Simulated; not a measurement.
# K4N4C4Se4, PBE: a self-consistent calculation at fixed positions

Program: an electronic-structure code (development build), plane waves with its own PAW datasets. The cell is a known structure type with other elements put in, at an estimated volume. It was generated, and needn't be a real material.

## Input

Lengths are in Å, energies in eV and positions fractional. Keys for the starting density, mixing and convergence are left out.

```yaml
crystal:
  lattice:
    - [6.786343, 0.0, 0.0]
    - [0.0, 7.723796, 0.0]
    - [0.0, 0.0, 6.760869]
  atoms:
    - { symbol: K, position: [0.212, 0.0, 0.75] }
    - { symbol: K, position: [0.788, 0.5, 0.25] }
    - { symbol: K, position: [0.788, 0.0, 0.25] }
    - { symbol: K, position: [0.212, 0.5, 0.75] }
    - { symbol: "N", position: [0.08, 0.25, 0.4] }
    - { symbol: "N", position: [0.92, 0.25, 0.9] }
    - { symbol: "N", position: [0.08, 0.75, 0.1] }
    - { symbol: "N", position: [0.92, 0.75, 0.6] }
    - { symbol: C, position: [0.205, 0.25, 0.28] }
    - { symbol: C, position: [0.795, 0.25, 0.78] }
    - { symbol: C, position: [0.205, 0.75, 0.22] }
    - { symbol: C, position: [0.795, 0.75, 0.72] }
    - { symbol: Se, position: [0.385, 0.25, 0.095] }
    - { symbol: Se, position: [0.615, 0.25, 0.595] }
    - { symbol: Se, position: [0.385, 0.75, 0.405] }
    - { symbol: Se, position: [0.615, 0.75, 0.905] }
kpoints:
  mp_grid: { grid: [3, 3, 3], shift: [0.5, 0.0, 0.5] }
magnetization:
  spin_polarized: false
scf:
  occupations: { method: cold, width: 0.013 }
  lower_state_search: "off"
hamiltonian:
  pseudopotentials: { kind: paw }
  xc: pbe
basis:
  ecutwfc: 420
```

## Result

- Free energy: -30571.6483 eV per cell, -1910.7280 eV per atom (its zero depends on the PAW datasets)
- Energy extrapolated to zero smearing: -30571.6483 eV per cell
- Valence electrons: 136
- k-points at the start of the run: 8
- Spin: not polarised

Electrons near each atom are the smooth valence density's integral over a sphere (radii in Å: K 1.40, N 1.02, C 1.06, Se 1.40). The spheres may overlap, only waves up to 11 Å⁻¹ are summed, and the values aren't ionic charges.

| Atom | Electrons |
|---|---|
| K 1 | 7.82 |
| K 2 | 7.82 |
| K 3 | 7.82 |
| K 4 | 7.82 |
| N 5 | 5.31 |
| N 6 | 5.31 |
| N 7 | 5.31 |
| N 8 | 5.31 |
| C 9 | 4.80 |
| C 10 | 4.80 |
| C 11 | 4.80 |
| C 12 | 4.80 |
| Se 13 | 15.38 |
| Se 14 | 15.38 |
| Se 15 | 15.38 |
| Se 16 | 15.38 |

Long-wave Fourier components of the smooth valence density, as its integral over the cell times exp(-iG·r), in electrons:

| h k l | d, Å | Re | Im |
|---|---|---|---|
| 1 0 0 | 6.786 | -16.4 | 0.00 |
| 1 0 1 | 4.790 | -10.3 | 0.00 |
| 1 0 -1 | 4.790 | 10.3 | 0.00 |
| 1 1 1 | 4.071 | -19.7 | 0.00 |
| 1 1 -1 | 4.071 | -19.7 | 0.00 |
| 1 -1 1 | 4.071 | 19.7 | 0.00 |
| 1 -1 -1 | 4.071 | 19.7 | 0.00 |
| 0 2 0 | 3.862 | -52.6 | 0.00 |
| 2 0 0 | 3.393 | -14.2 | 0.00 |
| 0 0 2 | 3.380 | -9.51 | 0.00 |
| 1 2 0 | 3.357 | 24.0 | 0.00 |
| 1 -2 0 | 3.357 | 24.0 | 0.00 |
| 0 1 2 | 3.097 | -24.7 | 0.00 |
| 0 1 -2 | 3.097 | 24.7 | 0.00 |

This state isn't known to be the ground state.
